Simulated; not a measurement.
# Tm4Ag3Cu, r2SCAN: a self-consistent calculation at fixed positions

Program: an electronic-structure code (development build), plane waves with its own PAW datasets. The cell is a crystal's, with a point defect. It was generated, and needn't be a real material.

## Input

Lengths are in Å, energies in eV and positions fractional. Keys for the starting density, mixing and convergence are left out.

```yaml
crystal:
  lattice:
    - [3.589319, 3.575222, -3.552158]
    - [-3.563177, 3.501581, 3.50466]
    - [3.550489, -0.010678, 3.502651]
  atoms:
    - { symbol: Tm, position: [0.255677, 0.270068, 0.50769] }
    - { symbol: Tm, position: [0.753201, 0.758083, 0.500185] }
    - { symbol: Tm, position: [0.505418, 0.984635, 0.007807] }
    - { symbol: Tm, position: [0.001415, 0.504546, 0.002983] }
    - { symbol: Ag, position: [0.008284, 0.994689, 0.999461] }
    - { symbol: Cu, position: [0.500133, 0.48696, 0.990417] }
    - { symbol: Ag, position: [0.755468, 0.250289, 0.491242] }
    - { symbol: Ag, position: [0.232897, 0.737511, 0.499114] }
kpoints:
  mp_grid: { grid: [3, 3, 4], shift: [0.5, 0.0, 0.0] }
magnetization:
  spin_polarized: false
scf:
  occupations: { method: fermi_dirac }
  lower_state_search: standard
hamiltonian:
  pseudopotentials: { kind: paw }
  xc: r2scan
basis:
  ecutwfc: 500
```

## Result

- Free energy: -81133.3073 eV per cell, -10141.6634 eV per atom (its zero depends on the PAW datasets)
- Energy extrapolated to zero smearing: -81132.7090 eV per cell
- Valence electrons: 168
- k-points at the start of the run: 19
- Spin: not polarised

Electrons near each atom are the smooth valence density's integral over a sphere (radii in Å: Tm 1.40, Ag 1.40, Cu 1.40). The spheres may overlap, only waves up to 11 Å⁻¹ are summed, and the values aren't ionic charges.

| Atom | Electrons |
|---|---|
| Tm 1 | 20.90 |
| Tm 2 | 20.90 |
| Tm 3 | 20.89 |
| Tm 4 | 20.91 |
| Ag 5 | 18.23 |
| Cu 6 | 18.45 |
| Ag 7 | 18.22 |
| Ag 8 | 18.23 |

Long-wave Fourier components of the smooth valence density, as its integral over the cell times exp(-iG·r), in electrons:

| h k l | d, Å | Re | Im |
|---|---|---|---|
| 1 0 0 | 5.826 | 1.38 | -0.26 |
| 0 1 0 | 5.745 | -3.64 | 1.75 |
| 1 -1 0 | 5.023 | 0.89 | 1.79 |
| 0 0 1 | 4.987 | 0.91 | -0.26 |
| 1 0 1 | 3.796 | -1.58 | -0.83 |
| 0 1 -1 | 3.788 | 0.79 | 2.83 |
| 1 0 -1 | 3.781 | -4.75 | 0.06 |
| 0 1 1 | 3.745 | 1.30 | -0.26 |
| 1 -1 1 | 3.563 | -10.6 | 1.13 |
| 1 1 0 | 3.538 | -10.8 | 6.67 |
| 1 -1 -1 | 3.515 | -10.8 | -6.57 |
| 2 -1 0 | 3.044 | -4.08 | -3.38 |
| 1 -2 0 | 3.010 | -3.32 | 4.88 |
| 2 0 0 | 2.913 | 2.30 | -2.67 |

This state isn't known to be the ground state.
